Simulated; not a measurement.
# LuB2Si3, r2SCAN with spin-orbit coupling: a self-consistent calculation at fixed positions

Program: an electronic-structure code (development build), plane waves with its own PAW datasets. The cell is a known structure type with other elements put in, at an estimated volume. It was generated, and needn't be a real material.

## Input

Lengths are in Å, energies in eV and positions fractional. Keys for the starting density, mixing and convergence are left out.

```yaml
crystal:
  lattice:
    - [5.269077, 0.0, 0.0]
    - [-2.634538, 4.563155, 0.0]
    - [0.0, 0.0, 3.224773]
  atoms:
    - { symbol: Lu, position: [0.0, 0.0, 0.0] }
    - { symbol: B, position: [0.3333, 0.6667, 0.0] }
    - { symbol: B, position: [0.6666, 0.3333, 0.0] }
    - { symbol: Si, position: [0.5, 0.0, 0.5] }
    - { symbol: Si, position: [0.5, 0.5, 0.5] }
    - { symbol: Si, position: [0.0, 0.5, 0.5] }
kpoints:
  mp_grid: { grid: [4, 4, 6], shift: [0.0, 0.0, 0.0] }
magnetization:
  noncollinear: true
  spin_orbit: true
scf:
  occupations: { method: fermi_dirac }
hamiltonian:
  pseudopotentials: { kind: paw_fr }
  xc: r2scan
basis:
  ecutwfc: 500
```

## Result

- Free energy: -16946.7991 eV per cell, -2824.4665 eV per atom (its zero depends on the PAW datasets)
- Energy extrapolated to zero smearing: -16946.7369 eV per cell
- Valence electrons: 43
- k-points at the start of the run: 28
- Spin: spinor wavefunctions, with every site's spin moment under 0.01 μB

Electrons near each atom are the smooth valence density's integral over a sphere (radii in Å: Lu 1.40, B 1.15, Si 1.40). The spheres may overlap, only waves up to 11 Å⁻¹ are summed, and the values aren't ionic charges.

| Atom | Electrons |
|---|---|
| Lu 1 | 22.94 |
| B 2 | 2.97 |
| B 3 | 2.97 |
| Si 4 | 3.73 |
| Si 5 | 3.73 |
| Si 6 | 3.73 |

Long-wave Fourier components of the smooth valence density, as its integral over the cell times exp(-iG·r), in electrons:

| h k l | d, Å | Re | Im |
|---|---|---|---|
| 0 1 0 | 4.563 | 16.3 | 0.00 |
| 1 -1 0 | 4.563 | 16.3 | 0.00 |
| 1 0 0 | 4.563 | 16.3 | 0.00 |
| 0 0 1 | 3.225 | 17.1 | 0.00 |
| 1 -2 0 | 2.635 | 17.4 | 0.00 |
| 1 1 0 | 2.635 | 17.4 | 0.00 |
| 2 -1 0 | 2.635 | 17.4 | 0.00 |
| 0 1 1 | 2.634 | 15.3 | 0.00 |
| 0 1 -1 | 2.634 | 15.3 | 0.00 |
| 1 0 1 | 2.634 | 15.3 | 0.00 |
| 1 0 -1 | 2.634 | 15.3 | 0.00 |
| 1 -1 1 | 2.634 | 15.3 | 0.00 |
| 1 -1 -1 | 2.634 | 15.3 | 0.00 |
| 0 2 0 | 2.282 | 14.2 | 0.00 |

This state isn't known to be the ground state.
